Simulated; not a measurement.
# Cl, r2SCAN: a self-consistent calculation at fixed positions

Program: an electronic-structure code (development build), plane waves with its own PAW datasets. The system is an isolated atom, molecule or cluster in a periodic box.

## Input

Lengths are in Å, energies in eV and positions fractional. Keys for the starting density, mixing and convergence are left out.

```yaml
crystal:
  lattice:
    - [8.376801, 0.0, 0.0]
    - [0.0, 7.952932, 0.0]
    - [0.0, 0.0, 8.373123]
  atoms:
    - { symbol: Cl, position: [0.5, 0.5, 0.5], spin: 1.0 }
kpoints:
  mp_grid: { grid: [1, 1, 1], shift: [0.0, 0.0, 0.0] }
magnetization:
  spin_polarized: true
scf:
  occupations: { method: fermi_dirac }
hamiltonian:
  pseudopotentials: { kind: paw }
  xc: r2scan
basis:
  ecutwfc: 500
```

## Result

- Free energy: -1082.2197 eV per cell, -1082.2197 eV per atom (its zero depends on the PAW datasets)
- Energy extrapolated to zero smearing: -1082.2178 eV per cell
- Valence electrons: 7
- k-points at the start of the run: 1 (the crystal's symmetry wasn't imposed)
- Spin: collinear
- Total spin moment of the cell: about 1.0 μB

Electrons near each atom are the smooth valence density's integral over a sphere (radii in Å: Cl 1.28). The spheres may overlap, only waves up to 11 Å⁻¹ are summed, and the values aren't ionic charges. The spin moments are the program's own, from other spheres that don't overlap.

| Atom | Electrons | Spin moment, μB |
|---|---|---|
| Cl 1 | 5.83 | 1.00 |

Long-wave Fourier components of the smooth valence density, as its integral over the cell times exp(-iG·r), in electrons:

| h k l | d, Å | Re | Im |
|---|---|---|---|
| 1 0 0 | 8.377 | -6.34 | 0.00 |
| 0 0 1 | 8.373 | -6.37 | 0.00 |
| 0 1 0 | 7.953 | -6.31 | 0.00 |
| 1 0 1 | 5.922 | 5.82 | 0.00 |
| 1 0 -1 | 5.922 | 5.72 | 0.00 |
| 1 1 0 | 5.768 | 5.78 | 0.00 |
| 1 -1 0 | 5.768 | 5.66 | 0.00 |
| 0 1 1 | 5.766 | 5.83 | 0.00 |
| 0 1 -1 | 5.766 | 5.65 | 0.00 |
| 1 1 1 | 4.750 | -5.39 | 0.00 |
| 1 1 -1 | 4.750 | -5.14 | 0.00 |
| 1 -1 1 | 4.750 | -5.13 | 0.00 |
| 1 -1 -1 | 4.750 | -5.20 | 0.00 |
| 2 0 0 | 4.188 | 4.74 | 0.00 |

This state isn't known to be the ground state.
